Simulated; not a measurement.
# InS2Tl, RPBE: a self-consistent calculation at fixed positions

Program: an electronic-structure code (development build), plane waves with its own PAW datasets. The cell is a crystal's, with a point defect. It was generated, and needn't be a real material.

## Input

Lengths are in Å, energies in eV and positions fractional. Keys for the starting density, mixing and convergence are left out.

```yaml
crystal:
  lattice:
    - [-0.008179, -2.013154, 3.280808]
    - [0.910444, -1.679057, -3.229878]
    - [7.673061, 0.070981, 0.023427]
  atoms:
    - { symbol: In, position: [0.481658, 0.992621, 0.502619] }
    - { symbol: S, position: [0.000714, 0.005929, 0.999655] }
    - { symbol: Tl, position: [0.776539, 0.542239, 0.692198] }
    - { symbol: S, position: [0.219697, 0.458584, 0.318678] }
kpoints:
  mp_grid: { grid: [5, 6, 3], shift: [0.0, 0.0, 0.0] }
magnetization:
  spin_polarized: false
scf:
  occupations: { method: fermi_dirac }
  lower_state_search: "off"
hamiltonian:
  pseudopotentials: { kind: paw }
  xc: rpbe
basis:
  ecutwfc: 420
```

## Result

- Free energy: -18873.8578 eV per cell, -4718.4645 eV per atom (its zero depends on the PAW datasets)
- Energy extrapolated to zero smearing: -18873.8054 eV per cell
- Valence electrons: 38
- k-points at the start of the run: 46
- Spin: not polarised

Electrons near each atom are the smooth valence density's integral over a sphere (radii in Å: In 1.40, S 1.32, Tl 1.40). The spheres may overlap, only waves up to 11 Å⁻¹ are summed, and the values aren't ionic charges.

| Atom | Electrons |
|---|---|
| In 1 | 11.78 |
| S 2 | 4.91 |
| Tl 3 | 11.46 |
| S 4 | 5.25 |

Long-wave Fourier components of the smooth valence density, as the integral over the cell of the density times exp(-iG·r), in electrons:

| h k l | d, Å | Re | Im |
|---|---|---|---|
| 0 0 1 | 7.389 | -12.5 | 6.15 |
| 0 0 2 | 3.694 | 3.90 | -3.20 |
| 1 0 0 | 3.303 | -3.28 | 3.50 |
| 1 -1 0 | 3.254 | -4.16 | -4.88 |
| 0 1 1 | 3.209 | -3.86 | -4.75 |
| 1 0 1 | 3.179 | 0.74 | 0.04 |
| 1 -1 -1 | 3.155 | 0.97 | 1.65 |
| 0 1 0 | 3.129 | 0.91 | 1.43 |
| 1 0 -1 | 2.874 | 17.1 | -0.96 |
| 1 -1 1 | 2.828 | 17.2 | 2.18 |
| 0 1 2 | 2.787 | 16.7 | 1.53 |
| 1 0 2 | 2.646 | -0.19 | -3.92 |
| 1 -1 -2 | 2.643 | 0.34 | 2.68 |
| 0 1 -1 | 2.637 | 0.13 | 2.67 |

This state isn't known to be the ground state.
